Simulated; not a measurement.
# Ti2PbSiS4, PBEsol +U with spin-orbit coupling: a self-consistent calculation at fixed positions

Program: an electronic-structure code (development build), plane waves with its own PAW datasets. The cell is a known structure type with other elements put in, then strained and with its atoms displaced. It was generated, and needn't be a real material.

## Input

Lengths are in Å, energies in eV and positions fractional. Keys for the starting density, mixing and convergence are left out.

```yaml
crystal:
  lattice:
    - [-3.241349, 3.132404, 3.927292]
    - [3.188101, -3.170934, 3.914995]
    - [3.205341, 3.134927, -3.959487]
  atoms:
    - { symbol: Ti, position: [0.741964, 0.258344, 0.501552], spin: 1, spin_axis: [0.53587, 0.5241, -0.66194] }
    - { symbol: Ti, position: [0.2441, 0.75652, 0.496587], spin: 1, spin_axis: [0.53587, 0.5241, -0.66194] }
    - { symbol: Pb, position: [0.50973, 0.509559, 0.002933] }
    - { symbol: Si, position: [0.990712, 0.985645, 0.983835] }
    - { symbol: S, position: [0.343184, 0.352655, 0.382153] }
    - { symbol: S, position: [0.645987, 0.028122, 0.012013] }
    - { symbol: S, position: [0.981829, 0.961383, 0.627798] }
    - { symbol: S, position: [0.040585, 0.661064, 0.997386] }
kpoints:
  mp_grid: { grid: [4, 4, 4], shift: [0.0, 0.0, 0.5] }
magnetization:
  noncollinear: true
  spin_orbit: true
scf:
  occupations: { method: cold, width: 0.163 }
hamiltonian:
  pseudopotentials: { kind: paw_fr }
  xc: pbesol
  hubbard:
    projectors: all-electron-ortho-atomic
    sites: [{ species: Ti, l: d, u_eff: 4.08 }]
basis:
  ecutwfc: 420
```

## Result

- Free energy: -20900.0589 eV per cell, -2612.5074 eV per atom (its zero depends on the PAW datasets)
- Energy extrapolated to zero smearing: -20900.0596 eV per cell
- Valence electrons: 66
- k-points at the start of the run: 64
- Spin: spinor wavefunctions
- Total spin moment of the cell: about (0.2, 0.7, -0.2) μB

Electrons near each atom are the smooth valence density's integral over a sphere (radii in Å: Ti 1.40, Pb 1.40, Si 1.40, S 1.32). The spheres may overlap, only waves up to 11 Å⁻¹ are summed, and the values aren't ionic charges. The spin moments are the program's own, under a smooth weight round each atom that overlaps its neighbours', so an atom can show some of a neighbour's spin and they needn't add up to the total.

| Atom | Electrons | Spin moment (x, y, z), μB |
|---|---|---|
| Ti 1 | 10.94 | 1.30, -0.05, 0.54 |
| Ti 2 | 10.99 | -1.11, 0.52, -0.67 |
| Pb 3 | 12.01 | 0.00, 0.00, 0.00 |
| Si 4 | 4.31 | 0.00, 0.01, 0.00 |
| S 5 | 5.56 | 0.00, 0.01, 0.00 |
| S 6 | 5.55 | 0.01, 0.01, 0.00 |
| S 7 | 5.64 | -0.02, 0.01, -0.01 |
| S 8 | 5.67 | 0.01, 0.01, 0.00 |

Eigenvalues of the Hubbard occupation matrices (spin and orbital together):

- Ti 1 3d: 0.05 0.06 0.07 0.08 0.13 0.14 0.16 0.21 0.92 0.93
- Ti 2 3d: 0.05 0.06 0.07 0.08 0.12 0.16 0.17 0.21 0.92 0.92

Long-wave Fourier components of the smooth valence density, as its integral over the cell times exp(-iG·r), in electrons:

| h k l | d, Å | Re | Im |
|---|---|---|---|
| 1 0 -1 | 4.989 | -5.05 | 0.04 |
| 0 1 0 | 4.921 | -4.85 | 1.38 |
| 0 1 -1 | 4.920 | -4.29 | 0.76 |
| 1 0 0 | 4.871 | -4.96 | -0.02 |
| 1 -1 0 | 4.501 | -3.79 | -2.14 |
| 0 0 1 | 4.450 | -3.72 | -0.15 |
| 1 1 -1 | 3.921 | -12.1 | -0.84 |
| 1 -1 -1 | 3.196 | 15.4 | 1.11 |
| 1 -1 1 | 3.133 | 16.4 | 1.69 |
| 1 1 -2 | 2.967 | 22.0 | 7.28 |
| 2 0 -1 | 2.960 | 22.3 | -8.14 |
| 0 2 -1 | 2.953 | 22.1 | -9.97 |
| 1 1 0 | 2.917 | 22.1 | 7.21 |
| 2 -1 -1 | 2.694 | -7.77 | -3.98 |

This state isn't known to be the ground state.
